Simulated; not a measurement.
# ErC4O4, r2SCAN: a self-consistent calculation at fixed positions

Program: an electronic-structure code (development build), plane waves with its own PAW datasets. The system is an isolated atom, molecule or cluster in a periodic box.

## Input

Lengths are in Å, energies in eV and positions fractional. Keys for the starting density, mixing and convergence are left out.

```yaml
crystal:
  lattice:
    - [14.314177, 0.0, 0.0]
    - [0.0, 14.198282, 0.0]
    - [0.0, 0.0, 14.31699]
  atoms:
    - { symbol: Er, position: [0.515894492, 0.479062322, 0.541077927] }
    - { symbol: C, position: [0.452192659, 0.622981245, 0.634479842] }
    - { symbol: O, position: [0.425359199, 0.687728334, 0.673659566] }
    - { symbol: C, position: [0.588462083, 0.526442637, 0.384491627] }
    - { symbol: O, position: [0.622707188, 0.550242577, 0.309682499] }
    - { symbol: C, position: [0.366659555, 0.365229646, 0.518927458] }
    - { symbol: O, position: [0.309743364, 0.312271666, 0.499746336] }
    - { symbol: C, position: [0.63149696, 0.387121048, 0.646050377] }
    - { symbol: O, position: [0.690256636, 0.34875422, 0.690317501] }
kpoints:
  mp_grid: { grid: [1, 1, 1], shift: [0.0, 0.0, 0.0] }
magnetization:
  spin_polarized: false
scf:
  occupations: { method: fermi_dirac, width: 0.0681 }
  lower_state_search: standard
hamiltonian:
  pseudopotentials: { kind: paw }
  xc: r2scan
basis:
  ecutwfc: 500
```

## Result

- Free energy: -15369.2782 eV per cell, -1707.6976 eV per atom (its zero depends on the PAW datasets)
- Energy extrapolated to zero smearing: -15369.0693 eV per cell
- Valence electrons: 62
- k-points at the start of the run: 1
- Spin: not polarised

Electrons near each atom are the smooth valence density's integral over a sphere (radii in Å: Er 1.40, C 1.06, O 0.95). The spheres may overlap, only waves up to 11 Å⁻¹ are summed, and the values aren't ionic charges.

| Atom | Electrons |
|---|---|
| Er 1 | 19.97 |
| C 2 | 4.75 |
| O 3 | 5.99 |
| C 4 | 4.36 |
| O 5 | 5.85 |
| C 6 | 4.74 |
| O 7 | 5.99 |
| C 8 | 4.54 |
| O 9 | 5.91 |

Long-wave Fourier components of the smooth valence density, as its integral over the cell times exp(-iG·r), in electrons:

| h k l | d, Å | Re | Im |
|---|---|---|---|
| 0 0 1 | 14.317 | -45.3 | 14.5 |
| 1 0 0 | 14.314 | -47.3 | 4.54 |
| 0 1 0 | 14.198 | -46.9 | -7.86 |
| 1 0 1 | 10.123 | 36.6 | -9.36 |
| 1 0 -1 | 10.123 | 34.8 | 12.4 |
| 0 1 1 | 10.081 | 38.0 | 1.44 |
| 0 1 -1 | 10.081 | 32.4 | 16.0 |
| 1 1 0 | 10.080 | 39.0 | -6.74 |
| 1 -1 0 | 10.080 | 36.9 | -8.30 |
| 1 1 1 | 8.242 | -27.4 | 14.4 |
| 1 1 -1 | 8.242 | -25.8 | -16.2 |
| 1 -1 1 | 8.242 | -35.1 | 2.01 |
| 1 -1 -1 | 8.242 | -30.7 | 9.26 |
| 0 0 2 | 7.159 | 13.8 | -18.8 |

This state isn't known to be the ground state.
